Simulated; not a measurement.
# Cu2Cr2S4, r2SCAN: a self-consistent calculation at fixed positions

Program: an electronic-structure code (development build), plane waves with its own PAW datasets. The cell is a known structure type with other elements put in, at an estimated volume. It was generated, and needn't be a real material.

## Input

Lengths are in Å, energies in eV and positions fractional. Keys for the starting density, mixing and convergence are left out.

```yaml
crystal:
  lattice:
    - [0.0, 5.2602992, 0.0]
    - [5.2602992, 0.0, 0.0]
    - [2.6301496, 2.6301496, -5.1846037]
  atoms:
    - { symbol: Cu, position: [0.0, 0.0, 0.0], spin: 1.0 }
    - { symbol: Cu, position: [0.75, 0.25, 0.5], spin: -1.0 }
    - { symbol: Cr, position: [0.5, 0.5, 0.0], spin: 3.0 }
    - { symbol: Cr, position: [0.25, 0.75, 0.5], spin: -3.0 }
    - { symbol: S, position: [0.375, 0.3779, 0.75] }
    - { symbol: S, position: [0.6221, 0.125, 0.25] }
    - { symbol: S, position: [0.875, 0.8721, 0.75] }
    - { symbol: S, position: [0.1279, 0.625, 0.25] }
kpoints:
  mp_grid: { grid: [4, 4, 4], shift: [0.0, 0.0, 0.0] }
magnetization:
  spin_polarized: true
scf:
  occupations: { method: fermi_dirac }
hamiltonian:
  pseudopotentials: { kind: paw }
  xc: r2scan
basis:
  ecutwfc: 500
```

## Result

- Free energy: -23656.0180 eV per cell, -2957.0022 eV per atom (its zero depends on the PAW datasets)
- Energy extrapolated to zero smearing: -23655.9628 eV per cell
- Valence electrons: 90
- k-points at the start of the run: 14
- Spin: collinear
- Total spin moment of the cell: about -6.0 μB

Electrons near each atom are the smooth valence density's integral over a sphere (radii in Å: Cu 1.40, Cr 1.40, S 1.32). The spheres may overlap, only waves up to 11 Å⁻¹ are summed, and the values aren't ionic charges. The spin moments are the program's own, from other spheres that don't overlap.

| Atom | Electrons | Spin moment, μB |
|---|---|---|
| Cu 1 | 18.84 | 0.10 |
| Cu 2 | 18.84 | 0.10 |
| Cr 3 | 13.61 | -2.77 |
| Cr 4 | 13.61 | -2.77 |
| S 5 | 5.60 | 0.10 |
| S 6 | 5.60 | 0.10 |
| S 7 | 5.60 | 0.10 |
| S 8 | 5.60 | 0.10 |

Long-wave Fourier components of the smooth valence density, as the integral over the cell of the density times exp(-iG·r), in electrons:

| h k l | d, Å | Re | Im |
|---|---|---|---|
| 0 1 0 | 4.691 | 5.15 | -5.15 |
| 0 1 1 | 4.691 | 5.15 | 5.15 |
| 1 0 0 | 4.691 | 5.15 | 5.15 |
| 1 0 1 | 4.691 | 5.15 | -5.15 |
| 1 1 0 | 3.022 | 48.0 | 10.7 |
| 1 1 2 | 3.022 | 48.0 | -10.7 |
| 1 -1 1 | 3.022 | 48.0 | 10.7 |
| 1 -1 -1 | 3.022 | 48.0 | -10.7 |
| 0 1 2 | 2.889 | 5.29 | -5.29 |
| 0 1 -1 | 2.889 | 5.29 | 5.29 |
| 1 0 2 | 2.889 | 5.29 | 5.29 |
| 1 0 -1 | 2.889 | 5.29 | -5.29 |
| 0 2 1 | 2.630 | 36.3 | 0.00 |
| 2 0 1 | 2.630 | 36.3 | 0.00 |

This state isn't known to be the ground state.
